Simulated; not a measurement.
# CdNi3N, PBE: a self-consistent calculation at fixed positions

Program: an electronic-structure code (development build), plane waves with its own PAW datasets. The cell matches entry 1563188 of the Crystallography Open Database, at 0.974 times its volume per atom.

## Input

Lengths are in Å, energies in eV and positions fractional. Keys for the starting density, mixing and convergence are left out.

```yaml
crystal:
  lattice:
    - [3.815076, 0.0, 0.0]
    - [0.0, 3.815076, 0.0]
    - [0.0, 0.0, 3.815076]
  atoms:
    - { symbol: Cd, position: [0.0, 0.0, 0.0] }
    - { symbol: Ni, position: [0.0, 0.5, 0.5] }
    - { symbol: Ni, position: [0.5, 0.0, 0.5] }
    - { symbol: Ni, position: [0.5, 0.5, 0.0] }
    - { symbol: "N", position: [0.5, 0.5, 0.5] }
kpoints:
  mp_grid: { grid: [5, 5, 5], shift: [0.0, 0.0, 0.0] }
magnetization:
  spin_polarized: false
scf:
  occupations: { method: fermi_dirac }
  lower_state_search: "off"
hamiltonian:
  pseudopotentials: { kind: paw }
  xc: pbe
basis:
  ecutwfc: 420
```

## Result

- Free energy: -26157.9220 eV per cell, -5231.5844 eV per atom (its zero depends on the PAW datasets)
- Energy extrapolated to zero smearing: -26157.8702 eV per cell
- Valence electrons: 79
- k-points at the start of the run: 10
- Spin: not polarised

Electrons near each atom are the smooth valence density's integral over a sphere (radii in Å: Cd 1.40, Ni 1.38, N 1.02). The spheres may overlap, only waves up to 11 Å⁻¹ are summed, and the values aren't ionic charges.

| Atom | Electrons |
|---|---|
| Cd 1 | 19.12 |
| Ni 2 | 18.25 |
| Ni 3 | 18.25 |
| Ni 4 | 18.25 |
| N 5 | 5.10 |

Long-wave Fourier components of the smooth valence density, as its integral over the cell times exp(-iG·r), in electrons:

| h k l | d, Å | Re | Im |
|---|---|---|---|
| 0 0 1 | 3.815 | -3.40 | 0.00 |
| 0 1 0 | 3.815 | -3.40 | 0.00 |
| 1 0 0 | 3.815 | -3.40 | 0.00 |
| 0 1 1 | 2.698 | 2.52 | 0.00 |
| 0 1 -1 | 2.698 | 2.52 | 0.00 |
| 1 0 1 | 2.698 | 2.52 | 0.00 |
| 1 0 -1 | 2.698 | 2.52 | 0.00 |
| 1 1 0 | 2.698 | 2.52 | 0.00 |
| 1 -1 0 | 2.698 | 2.52 | 0.00 |
| 1 1 1 | 2.203 | 41.8 | 0.00 |
| 1 1 -1 | 2.203 | 41.8 | 0.00 |
| 1 -1 1 | 2.203 | 41.8 | 0.00 |
| 1 -1 -1 | 2.203 | 41.8 | 0.00 |
| 0 0 2 | 1.907 | 40.8 | 0.00 |

This state isn't known to be the ground state.
